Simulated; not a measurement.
# H3LiEu, a composed functional: a self-consistent calculation at fixed positions

Program: an electronic-structure code (development build), plane waves with its own PAW datasets. The cell matches entry 1521435 of the Crystallography Open Database, at 1.001 times its volume per atom.

## Input

Lengths are in Å, energies in eV and positions fractional. Keys for the starting density, mixing and convergence are left out.

```yaml
crystal:
  lattice:
    - [3.788397, 0.0, 0.0]
    - [0.0, 3.788397, 0.0]
    - [0.0, 0.0, 3.788397]
  atoms:
    - { symbol: H, position: [0.5, 0.0, 0.0] }
    - { symbol: H, position: [0.0, 0.5, 0.0] }
    - { symbol: H, position: [0.0, 0.0, 0.5] }
    - { symbol: Li, position: [0.0, 0.0, 0.0] }
    - { symbol: Eu, position: [0.5, 0.5, 0.5] }
kpoints:
  mp_grid: { grid: [3, 3, 3], shift: [0, 0, 0] }
magnetization:
  spin_polarized: false
scf:
  occupations: { method: fermi_dirac }
hamiltonian:
  pseudopotentials: { kind: paw }
  xc:
    exchange: pbe
    correlation: pbe
    exx: { coeff: 0.356, omega: 0.138 }
basis:
  ecutwfc: 420
```

## Result

The hybrid ran on the mesh above. Its free energy and density were then corrected to a 5×5×5 mesh, by adding the change that a PBE run showed between the two meshes.

- Free energy: -9015.9649 eV per cell, -1803.1930 eV per atom (its zero depends on the PAW datasets)
- Valence electrons: 23
- Spin: not polarised

Electrons near each atom are the smooth valence density's integral over a sphere (radii in Å: H 0.66, Li 1.40, Eu 1.40). The spheres may overlap, only waves up to 11 Å⁻¹ are summed, and the values aren't ionic charges.

| Atom | Electrons |
|---|---|
| H 1 | 0.63 |
| H 2 | 0.63 |
| H 3 | 0.63 |
| Li 4 | 3.11 |
| Eu 5 | 14.50 |

Long-wave Fourier components of the smooth valence density, as its integral over the cell times exp(-iG·r), in electrons:

| h k l | d, Å | Re | Im |
|---|---|---|---|
| 0 0 1 | 3.788 | -8.37 | 0.00 |
| 0 1 0 | 3.788 | -8.37 | 0.00 |
| 1 0 0 | 3.788 | -8.37 | 0.00 |
| 0 1 1 | 2.679 | 9.52 | 0.00 |
| 0 1 -1 | 2.679 | 9.52 | 0.00 |
| 1 0 1 | 2.679 | 9.52 | 0.00 |
| 1 0 -1 | 2.679 | 9.52 | 0.00 |
| 1 1 0 | 2.679 | 9.52 | 0.00 |
| 1 -1 0 | 2.679 | 9.52 | 0.00 |
| 1 1 1 | 2.187 | -6.60 | 0.00 |
| 1 1 -1 | 2.187 | -6.60 | 0.00 |
| 1 -1 1 | 2.187 | -6.60 | 0.00 |
| 1 -1 -1 | 2.187 | -6.60 | 0.00 |
| 0 0 2 | 1.894 | 8.10 | 0.00 |

A later search on this cell and these settings reached a lower state, so the state above isn't the ground state.
